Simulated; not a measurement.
# V4O8Li2, PBE: a self-consistent calculation at fixed positions

Program: an electronic-structure code (development build), plane waves with its own PAW datasets. The cell is a slab in vacuum. It was generated, and needn't be a real material.

## Input

Lengths are in Å, energies in eV and positions fractional. Keys for the starting density, mixing and convergence are left out.

```yaml
crystal:
  lattice:
    - [5.761731, 0.0, 0.0]
    - [-0.007145, -8.18722, 0.0]
    - [0.0, 0.0, 13.270565]
  atoms:
    - { symbol: V, position: [0.384824, 0.889063, 0.170291] }
    - { symbol: V, position: [0.882772, 0.887146, 0.170208] }
    - { symbol: V, position: [0.643478, 0.130438, 0.06145] }
    - { symbol: V, position: [0.136388, 0.635499, 0.057115] }
    - { symbol: O, position: [0.914945, 0.654708, 0.169344] }
    - { symbol: O, position: [0.408604, 0.125868, 0.170746] }
    - { symbol: O, position: [0.145837, 0.868637, 0.072525] }
    - { symbol: O, position: [0.644837, 0.897749, 0.070378] }
    - { symbol: O, position: [0.362819, 0.650972, 0.17009] }
    - { symbol: O, position: [0.871128, 0.126611, 0.171249] }
    - { symbol: O, position: [0.639822, 0.37681, 0.050714] }
    - { symbol: O, position: [0.138804, 0.397872, 0.052485] }
    - { symbol: Li, position: [0.642869, 0.510175, 0.171956] }
    - { symbol: Li, position: [0.143339, 0.262454, 0.168356] }
kpoints:
  mp_grid: { grid: [3, 3, 1], shift: [0.5, 0.0, 0.0] }
magnetization:
  spin_polarized: false
scf:
  occupations: { method: fermi_dirac }
  lower_state_search: "off"
hamiltonian:
  pseudopotentials: { kind: paw }
  xc: pbe
basis:
  ecutwfc: 420
```

## Result

- Free energy: -16598.4796 eV per cell, -1185.6057 eV per atom (its zero depends on the PAW datasets)
- Energy extrapolated to zero smearing: -16598.2296 eV per cell
- Valence electrons: 106
- k-points at the start of the run: 5
- Spin: not polarised

Electrons near each atom are the smooth valence density's integral over a sphere (radii in Å: V 1.40, O 0.95, Li 1.40). The spheres may overlap, only waves up to 11 Å⁻¹ are summed, and the values aren't ionic charges.

| Atom | Electrons |
|---|---|
| V 1 | 12.76 |
| V 2 | 12.79 |
| V 3 | 12.51 |
| V 4 | 12.53 |
| O 5 | 5.63 |
| O 6 | 5.62 |
| O 7 | 5.70 |
| O 8 | 5.70 |
| O 9 | 5.60 |
| O 10 | 5.61 |
| O 11 | 5.44 |
| O 12 | 5.47 |
| Li 13 | 3.19 |
| Li 14 | 3.48 |

Long-wave Fourier components of the smooth valence density, as its integral over the cell times exp(-iG·r), in electrons:

| h k l | d, Å | Re | Im |
|---|---|---|---|
| 0 0 1 | 13.271 | 71.7 | -66.1 |
| 0 1 0 | 8.187 | 16.7 | 14.5 |
| 0 1 1 | 6.968 | 20.2 | -9.00 |
| 0 1 -1 | 6.968 | -5.74 | 22.3 |
| 0 0 2 | 6.635 | 5.67 | -74.8 |
| 1 0 0 | 5.762 | 0.59 | 0.03 |
| 1 0 1 | 5.285 | 0.49 | -0.13 |
| 1 0 -1 | 5.285 | 0.54 | 0.31 |
| 0 1 2 | 5.155 | 2.08 | -22.3 |
| 0 1 -2 | 5.155 | -22.3 | 6.92 |
| 1 -1 0 | 4.714 | -22.0 | 0.83 |
| 1 1 0 | 4.710 | 3.03 | 21.9 |
| 1 -1 1 | 4.442 | -19.8 | 8.79 |
| 1 -1 -1 | 4.442 | -20.3 | -7.16 |

This state isn't known to be the ground state.
